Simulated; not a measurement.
# HfCo2Sn, PBE +U: a self-consistent calculation at fixed positions

Program: an electronic-structure code (development build), plane waves with its own PAW datasets. The cell matches entry 1540771 of the Crystallography Open Database, at 0.976 times its volume per atom.

## Input

Lengths are in Å, energies in eV and positions fractional. Keys for the starting density, mixing and convergence are left out.

```yaml
crystal:
  lattice:
    - [0.0, 3.083696, 3.083696]
    - [3.083696, 0.0, 3.083696]
    - [3.083696, 3.083696, 0.0]
  atoms:
    - { symbol: Hf, position: [0.0, 0.0, 0.0] }
    - { symbol: Co, position: [0.25, 0.25, 0.25] }
    - { symbol: Co, position: [0.75, 0.75, 0.75] }
    - { symbol: Sn, position: [0.5, 0.5, 0.5] }
kpoints:
  mp_grid: { grid: [5, 5, 5], shift: [0.0, 0.0, 0.0] }
magnetization:
  spin_polarized: false
scf:
  occupations: { method: fermi_dirac }
  lower_state_search: "off"
hamiltonian:
  pseudopotentials: { kind: paw }
  xc: pbe
  hubbard:
    projectors: all-electron-ortho-atomic
    sites: [{ species: Co, l: d, u_eff: 4.69 }]
basis:
  ecutwfc: 420
```

## Result

- Free energy: -31992.1648 eV per cell, -7998.0412 eV per atom (its zero depends on the PAW datasets)
- Energy extrapolated to zero smearing: -31992.0923 eV per cell
- Valence electrons: 74
- k-points at the start of the run: 10
- Spin: not polarised

Electrons near each atom are the smooth valence density's integral over a sphere (radii in Å: Hf 1.40, Co 1.39, Sn 1.40). The spheres may overlap, only waves up to 11 Å⁻¹ are summed, and the values aren't ionic charges.

| Atom | Electrons |
|---|---|
| Hf 1 | 24.05 |
| Co 2 | 17.08 |
| Co 3 | 17.08 |
| Sn 4 | 12.48 |

Eigenvalues of the Hubbard occupation matrices (for one spin):

- Co 2 3d: 0.75 0.75 0.86 0.86 0.86
- Co 3 3d: 0.75 0.75 0.86 0.86 0.86

Long-wave Fourier components of the smooth valence density, as its integral over the cell times exp(-iG·r), in electrons:

| h k l | d, Å | Re | Im |
|---|---|---|---|
| 0 0 1 | 3.561 | 9.90 | 0.00 |
| 0 1 0 | 3.561 | 9.90 | 0.00 |
| 1 0 0 | 3.561 | 9.90 | 0.00 |
| 1 1 1 | 3.561 | 9.90 | 0.00 |
| 0 1 1 | 3.084 | 0.22 | 0.00 |
| 1 0 1 | 3.084 | 0.22 | 0.00 |
| 1 1 0 | 3.084 | 0.22 | 0.00 |
| 0 1 -1 | 2.180 | 39.8 | 0.00 |
| 1 0 -1 | 2.180 | 39.8 | 0.00 |
| 1 1 2 | 2.180 | 39.8 | 0.00 |
| 1 -1 0 | 2.180 | 39.8 | 0.00 |
| 1 2 1 | 2.180 | 39.8 | 0.00 |
| 2 1 1 | 2.180 | 39.8 | 0.00 |
| 0 1 2 | 1.859 | 6.36 | 0.00 |

This state isn't known to be the ground state.
